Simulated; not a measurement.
# Pb3C6Se6, revPBE: a self-consistent calculation at fixed positions

Program: an electronic-structure code (development build), plane waves with its own PAW datasets. The cell is a known structure type with other elements put in, at an estimated volume, with no exact symmetry. It was generated, and needn't be a real material.

## Input

Lengths are in Å, energies in eV and positions fractional. Keys for the starting density, mixing and convergence are left out.

```yaml
crystal:
  lattice:
    - [9.23447841, 0.04299408, 0.0553926]
    - [-4.57999984, 8.27279219, -0.0936475]
    - [0.02445454, -0.03362027, 4.16247152]
  atoms:
    - { symbol: Pb, position: [0.499528, 0.500021, 0.500166] }
    - { symbol: Pb, position: [0.999169, 0.499506, 0.504212] }
    - { symbol: Pb, position: [0.497093, 0.99837, 0.5078] }
    - { symbol: C, position: [0.910566, 0.822827, 0.000112] }
    - { symbol: C, position: [0.084812, 0.910295, 0.003164] }
    - { symbol: C, position: [0.174346, 0.088815, 0.000211] }
    - { symbol: C, position: [0.087258, 0.176934, 0.995804] }
    - { symbol: C, position: [0.912018, 0.090973, 0.995618] }
    - { symbol: C, position: [0.824933, 0.916743, 0.005027] }
    - { symbol: Se, position: [0.795769, 0.595025, 0.99537] }
    - { symbol: Se, position: [0.206856, 0.795756, 0.003504] }
    - { symbol: Se, position: [0.407756, 0.203129, 0.992144] }
    - { symbol: Se, position: [0.206374, 0.412989, 0.009754] }
    - { symbol: Se, position: [0.797631, 0.205429, 0.998339] }
    - { symbol: Se, position: [0.592483, 0.793981, 0.999174] }
kpoints:
  mp_grid: { grid: [3, 2, 4], shift: [0.5, 0.0, 0.0] }
magnetization:
  spin_polarized: false
scf:
  occupations: { method: fermi_dirac }
  lower_state_search: "off"
hamiltonian:
  pseudopotentials: { kind: paw }
  xc: revpbe
basis:
  ecutwfc: 420
```

## Result

- Free energy: -70101.8232 eV per cell, -4673.4549 eV per atom (its zero depends on the PAW datasets)
- Energy extrapolated to zero smearing: -70101.8191 eV per cell
- Valence electrons: 162
- k-points at the start of the run: 14
- Spin: not polarised

Electrons near each atom are the smooth valence density's integral over a sphere (radii in Å: Pb 1.40, C 1.06, Se 1.40). The spheres may overlap, only waves up to 11 Å⁻¹ are summed, and the values aren't ionic charges.

| Atom | Electrons |
|---|---|
| Pb 1 | 11.82 |
| Pb 2 | 11.82 |
| Pb 3 | 11.83 |
| C 4 | 4.47 |
| C 5 | 4.40 |
| C 6 | 4.41 |
| C 7 | 4.45 |
| C 8 | 4.50 |
| C 9 | 4.41 |
| Se 10 | 15.22 |
| Se 11 | 15.20 |
| Se 12 | 15.21 |
| Se 13 | 15.14 |
| Se 14 | 15.28 |
| Se 15 | 15.22 |

Long-wave Fourier components of the smooth valence density, as its integral over the cell times exp(-iG·r), in electrons:

| h k l | d, Å | Re | Im |
|---|---|---|---|
| 0 1 0 | 8.293 | -5.12 | 0.65 |
| 1 0 0 | 8.100 | -4.96 | -0.24 |
| 1 -1 0 | 8.036 | -4.72 | 0.46 |
| 1 1 0 | 4.763 | -19.2 | -0.32 |
| 1 -2 0 | 4.724 | -19.3 | -1.06 |
| 2 -1 0 | 4.617 | -19.2 | 1.21 |
| 0 0 1 | 4.162 | 65.9 | 0.88 |
| 0 2 0 | 4.147 | -1.81 | -0.64 |
| 2 0 0 | 4.050 | -2.10 | 1.46 |
| 2 -2 0 | 4.018 | -1.33 | -0.31 |
| 0 1 -1 | 3.744 | 13.5 | -0.25 |
| 1 -1 1 | 3.724 | 15.4 | 0.04 |
| 1 0 1 | 3.706 | 12.8 | -0.73 |
| 1 0 -1 | 3.698 | 15.0 | 1.00 |

This state isn't known to be the ground state.
